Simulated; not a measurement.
# Na2Mn2Br6, HSE06: a self-consistent calculation at fixed positions

Program: an electronic-structure code (development build), plane waves with its own PAW datasets. The cell is a known structure type with other elements put in, at an estimated volume. It was generated, and needn't be a real material.

## Input

Lengths are in Å, energies in eV and positions fractional. Keys for the starting density, mixing and convergence are left out.

```yaml
crystal:
  lattice:
    - [6.942431, 0.0, 0.0]
    - [-3.471215, 6.012328, 0.0]
    - [-3.471215, 2.004109, 6.540063]
  atoms:
    - { symbol: Na, position: [0.1449, 0.8551, 0.4347] }
    - { symbol: Na, position: [0.8551, 0.1449, 0.5653] }
    - { symbol: Mn, position: [0.3407, 0.6593, 0.0221] }
    - { symbol: Mn, position: [0.6593, 0.3407, 0.9779] }
    - { symbol: Br, position: [0.449, 0.9328, 0.2331] }
    - { symbol: Br, position: [0.0672, 0.2831, 0.2331] }
    - { symbol: Br, position: [0.7169, 0.551, 0.2331] }
    - { symbol: Br, position: [0.551, 0.0672, 0.7669] }
    - { symbol: Br, position: [0.9328, 0.7169, 0.7669] }
    - { symbol: Br, position: [0.2831, 0.449, 0.7669] }
kpoints:
  mp_grid: { grid: [2, 2, 2], shift: [0, 0, 0] }
magnetization:
  spin_polarized: false
scf:
  occupations: { method: methfessel_paxton, width: 0.0803 }
hamiltonian:
  pseudopotentials: { kind: paw }
  xc: hse06
basis:
  ecutwfc: 420
```

## Result

The hybrid ran on the mesh above. Its free energy and density were then corrected to a 3×3×3 mesh, by adding the change that a PBE run showed between the two meshes.

- Free energy: -27483.1570 eV per cell, -2748.3157 eV per atom (its zero depends on the PAW datasets)
- Valence electrons: 90
- k-points at the start of the run: 4
- Spin: not polarised

Electrons near each atom are the smooth valence density's integral over a sphere (radii in Å: Na 1.40, Mn 1.40, Br 1.40). The spheres may overlap, only waves up to 11 Å⁻¹ are summed, and the values aren't ionic charges.

| Atom | Electrons |
|---|---|
| Na 1 | 8.23 |
| Na 2 | 8.23 |
| Mn 3 | 13.92 |
| Mn 4 | 13.92 |
| Br 5 | 6.11 |
| Br 6 | 6.11 |
| Br 7 | 6.11 |
| Br 8 | 6.11 |
| Br 9 | 6.11 |
| Br 10 | 6.11 |

Long-wave Fourier components of the smooth valence density, as its integral over the cell times exp(-iG·r), in electrons:

| h k l | d, Å | Re | Im |
|---|---|---|---|
| 0 0 1 | 6.540 | 15.7 | 0.00 |
| 0 1 0 | 5.748 | -7.21 | 0.00 |
| 1 0 0 | 5.748 | -7.21 | 0.00 |
| 1 -1 -1 | 5.748 | -7.21 | 0.00 |
| 0 1 1 | 5.126 | -17.4 | 0.00 |
| 1 0 -1 | 5.126 | -17.4 | 0.00 |
| 1 -1 0 | 5.126 | -17.4 | 0.00 |
| 1 0 1 | 3.801 | -25.8 | 0.00 |
| 1 -1 -2 | 3.801 | -25.8 | 0.00 |
| 0 1 -1 | 3.801 | -25.8 | 0.00 |
| 1 -2 -1 | 3.471 | 25.9 | 0.00 |
| 1 1 0 | 3.471 | 25.9 | 0.00 |
| 2 -1 -1 | 3.471 | 25.9 | 0.00 |
| 0 1 2 | 3.286 | -7.21 | 0.00 |

This state isn't known to be the ground state.
